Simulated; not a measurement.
# Y2Sb2O8, r2SCAN: a self-consistent calculation at fixed positions

Program: an electronic-structure code (development build), plane waves with its own PAW datasets. The cell is a known structure type with other elements put in, then strained and with its atoms displaced. It was generated, and needn't be a real material.

## Input

Lengths are in Å, energies in eV and positions fractional. Keys for the starting density, mixing and convergence are left out.

```yaml
crystal:
  lattice:
    - [-3.534031, 3.468952, 3.145764]
    - [3.5054, -3.484664, 3.131565]
    - [3.452092, 3.402725, -3.163033]
  atoms:
    - { symbol: "Y", position: [0.003542, 0.999135, 0.000544] }
    - { symbol: "Y", position: [0.776213, 0.270496, 0.515335] }
    - { symbol: Sb, position: [0.500314, 0.503496, 0.988532] }
    - { symbol: Sb, position: [0.245218, 0.740346, 0.489691] }
    - { symbol: O, position: [0.487228, 0.295204, 0.165788] }
    - { symbol: O, position: [0.052514, 0.362342, 0.33007] }
    - { symbol: O, position: [0.129543, 0.296025, 0.799557] }
    - { symbol: O, position: [0.023668, 0.695829, 0.653248] }
    - { symbol: O, position: [0.283514, 0.946901, 0.304369] }
    - { symbol: O, position: [0.699411, 0.518563, 0.824176] }
    - { symbol: O, position: [0.600785, 0.928, 0.6454] }
    - { symbol: O, position: [0.705041, 0.88875, 0.183352] }
kpoints:
  mp_grid: { grid: [4, 4, 4], shift: [0.0, 0.0, 0.5] }
magnetization:
  spin_polarized: false
scf:
  occupations: { method: cold, width: 0.0563 }
  lower_state_search: "off"
hamiltonian:
  pseudopotentials: { kind: paw }
  xc: r2scan
basis:
  ecutwfc: 500
```

## Result

- Free energy: -25269.4407 eV per cell, -2105.7867 eV per atom (its zero depends on the PAW datasets)
- Energy extrapolated to zero smearing: -25269.4407 eV per cell
- Valence electrons: 100
- k-points at the start of the run: 32
- Spin: not polarised

Electrons near each atom are the smooth valence density's integral over a sphere (radii in Å: Y 1.40, Sb 1.40, O 0.95). The spheres may overlap, only waves up to 11 Å⁻¹ are summed, and the values aren't ionic charges.

| Atom | Electrons |
|---|---|
| Y 1 | 9.09 |
| Y 2 | 9.42 |
| Sb 3 | 15.44 |
| Sb 4 | 15.43 |
| O 5 | 5.89 |
| O 6 | 5.96 |
| O 7 | 6.00 |
| O 8 | 5.95 |
| O 9 | 5.88 |
| O 10 | 5.99 |
| O 11 | 6.05 |
| O 12 | 5.89 |

Long-wave Fourier components of the smooth valence density, as its integral over the cell times exp(-iG·r), in electrons:

| h k l | d, Å | Re | Im |
|---|---|---|---|
| 1 -1 0 | 4.947 | -0.78 | 0.72 |
| 0 0 1 | 4.831 | -1.84 | -0.01 |
| 1 0 -1 | 4.681 | -4.36 | 2.86 |
| 0 1 -1 | 4.646 | -2.41 | 0.15 |
| 0 1 0 | 4.639 | -4.93 | 2.82 |
| 1 0 0 | 4.622 | -2.03 | -2.51 |
| 1 -1 -1 | 3.478 | 39.2 | -4.54 |
| 1 -1 1 | 3.435 | 39.2 | -0.85 |
| 1 1 -1 | 3.139 | 1.66 | 1.98 |
| 2 -1 -1 | 2.810 | -13.6 | -10.8 |
| 1 -2 0 | 2.797 | -9.86 | 13.1 |
| 1 -2 1 | 2.787 | -11.0 | -12.3 |
| 2 -1 0 | 2.786 | -9.75 | 11.1 |
| 1 0 -2 | 2.772 | -12.2 | -8.70 |

This state isn't known to be the ground state.
